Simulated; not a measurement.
# Sc5Pd4B6, r2SCAN: a self-consistent calculation at fixed positions

Program: an electronic-structure code (development build), plane waves with its own PAW datasets. The cell is a known structure type with other elements put in, at an estimated volume. It was generated, and needn't be a real material.

## Input

Lengths are in Å, energies in eV and positions fractional. Keys for the starting density, mixing and convergence are left out.

```yaml
crystal:
  lattice:
    - [-1.845387, 4.389818, 6.106431]
    - [3.690773, 0.0, 0.0]
    - [1.845387, 4.389818, -6.106431]
  atoms:
    - { symbol: Sc, position: [0.0, 0.0, 0.0] }
    - { symbol: Sc, position: [0.27248, 0.27248, 0.72752] }
    - { symbol: Sc, position: [0.72752, 0.72752, 0.27248] }
    - { symbol: Sc, position: [0.6719, 0.5, 0.6719] }
    - { symbol: Sc, position: [0.3281, 0.5, 0.3281] }
    - { symbol: Pd, position: [0.43572, 0.16844, 0.09884] }
    - { symbol: Pd, position: [0.90116, 0.16844, 0.56428] }
    - { symbol: Pd, position: [0.56428, 0.83156, 0.90116] }
    - { symbol: Pd, position: [0.09884, 0.83156, 0.43572] }
    - { symbol: B, position: [0.72997, 0.35364, 0.02269] }
    - { symbol: B, position: [0.97731, 0.35364, 0.27003] }
    - { symbol: B, position: [0.27003, 0.64636, 0.97731] }
    - { symbol: B, position: [0.02269, 0.64636, 0.72997] }
    - { symbol: B, position: [0.41114, 0.91114, 0.58886] }
    - { symbol: B, position: [0.58886, 0.08886, 0.41114] }
kpoints:
  mp_grid: { grid: [3, 5, 3], shift: [0.5, 0.0, 0.5] }
magnetization:
  spin_polarized: false
scf:
  occupations: { method: cold, width: 0.2592 }
  lower_state_search: "off"
hamiltonian:
  pseudopotentials: { kind: paw }
  xc: r2scan
basis:
  ecutwfc: 500
```

## Result

- Free energy: -39592.6729 eV per cell, -2639.5115 eV per atom (its zero depends on the PAW datasets)
- Energy extrapolated to zero smearing: -39592.6770 eV per cell
- Valence electrons: 145
- k-points at the start of the run: 16
- Spin: not polarised

Electrons near each atom are the smooth valence density's integral over a sphere (radii in Å: Sc 1.40, Pd 1.40, B 1.15). The spheres may overlap, only waves up to 11 Å⁻¹ are summed, and the values aren't ionic charges.

| Atom | Electrons |
|---|---|
| Sc 1 | 9.36 |
| Sc 2 | 9.79 |
| Sc 3 | 9.79 |
| Sc 4 | 9.70 |
| Sc 5 | 9.70 |
| Pd 6 | 17.70 |
| Pd 7 | 17.70 |
| Pd 8 | 17.70 |
| Pd 9 | 17.70 |
| B 10 | 2.67 |
| B 11 | 2.67 |
| B 12 | 2.67 |
| B 13 | 2.67 |
| B 14 | 2.78 |
| B 15 | 2.78 |

Long-wave Fourier components of the smooth valence density, as its integral over the cell times exp(-iG·r), in electrons:

| h k l | d, Å | Re | Im |
|---|---|---|---|
| 0 0 1 | 7.129 | -5.71 | 0.00 |
| 1 0 0 | 7.129 | -5.71 | 0.00 |
| 1 0 -1 | 6.106 | -23.7 | 0.00 |
| 1 0 1 | 4.390 | -36.9 | 0.00 |
| 1 0 -2 | 3.693 | 7.91 | 0.00 |
| 2 0 -1 | 3.693 | 7.91 | 0.00 |
| 0 0 2 | 3.564 | 13.3 | 0.00 |
| 2 0 0 | 3.564 | 13.3 | 0.00 |
| 1 -1 -1 | 3.533 | 15.1 | 0.00 |
| 0 1 0 | 3.533 | 15.1 | 0.00 |
| 0 1 1 | 3.402 | 14.0 | 0.00 |
| 1 -1 0 | 3.402 | 14.0 | 0.00 |
| 2 0 -2 | 3.053 | 1.51 | 0.00 |
| 0 1 -1 | 2.972 | 2.46 | 0.00 |

This state isn't known to be the ground state.
